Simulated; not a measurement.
# Si2NdPdRu, PBE: a self-consistent calculation at fixed positions

Program: an electronic-structure code (development build), plane waves with its own PAW datasets. The cell is a crystal's, with a point defect. It was generated, and needn't be a real material.

## Input

Lengths are in Å, energies in eV and positions fractional. Keys for the starting density, mixing and convergence are left out.

```yaml
crystal:
  lattice:
    - [-0.110742, 4.161011, 0.006674]
    - [4.123519, -0.110742, 0.135428]
    - [1.848718, 2.017364, -4.770584]
  atoms:
    - { symbol: Si, position: [0.376333, 0.353509, 0.255788] }
    - { symbol: Si, position: [0.634891, 0.625872, 0.724778] }
    - { symbol: Nd, position: [0.004367, 0.99519, 0.007723] }
    - { symbol: Pd, position: [0.752794, 0.254561, 0.505548] }
    - { symbol: Ru, position: [0.229194, 0.765557, 0.505805] }
kpoints:
  mp_grid: { grid: [5, 5, 4], shift: [0.0, 0.5, 0.0] }
magnetization:
  spin_polarized: true
scf:
  occupations: { method: fermi_dirac, width: 0.0165 }
hamiltonian:
  pseudopotentials: { kind: paw }
  xc: pbe
basis:
  ecutwfc: 420
```

## Result

- Free energy: -21457.6059 eV per cell, -4291.5212 eV per atom (its zero depends on the PAW datasets)
- Energy extrapolated to zero smearing: -21457.6034 eV per cell
- Valence electrons: 56
- k-points at the start of the run: 51
- Spin: collinear
- Total spin moment of the cell: about 3.4 μB

Electrons near each atom are the smooth valence density's integral over a sphere (radii in Å: Si 1.40, Nd 1.40, Pd 1.40, Ru 1.40). The spheres may overlap, only waves up to 11 Å⁻¹ are summed, and the values aren't ionic charges. The spin moments are the program's own, from other spheres that don't overlap.

| Atom | Electrons | Spin moment, μB |
|---|---|---|
| Si 1 | 3.86 | 0.00 |
| Si 2 | 4.11 | 0.00 |
| Nd 3 | 11.61 | 3.20 |
| Pd 4 | 17.79 | 0.00 |
| Ru 5 | 15.55 | -0.03 |

Long-wave Fourier components of the smooth valence density, as its integral over the cell times exp(-iG·r), in electrons:

| h k l | d, Å | Re | Im |
|---|---|---|---|
| 0 0 1 | 4.834 | -18.5 | 0.49 |
| 0 1 0 | 3.877 | 6.89 | -1.91 |
| 1 0 0 | 3.827 | 7.74 | 1.90 |
| 1 0 1 | 3.811 | 4.23 | -2.70 |
| 0 1 1 | 3.698 | 5.19 | 1.55 |
| 1 -1 0 | 3.005 | -12.4 | -2.99 |
| 1 1 1 | 2.848 | -12.4 | 0.85 |
| 0 1 -1 | 2.621 | 5.97 | 2.37 |
| 1 -1 1 | 2.603 | 23.6 | 0.83 |
| 1 0 -1 | 2.554 | 5.01 | -2.01 |
| 1 0 2 | 2.540 | 7.45 | 1.31 |
| 1 1 0 | 2.509 | 22.7 | -0.20 |
| 1 -1 -1 | 2.504 | 22.4 | 2.54 |
| 0 1 2 | 2.459 | 6.02 | -2.09 |

This state isn't known to be the ground state. An open f shell has many self-consistent states, and a run often ends in a higher one.
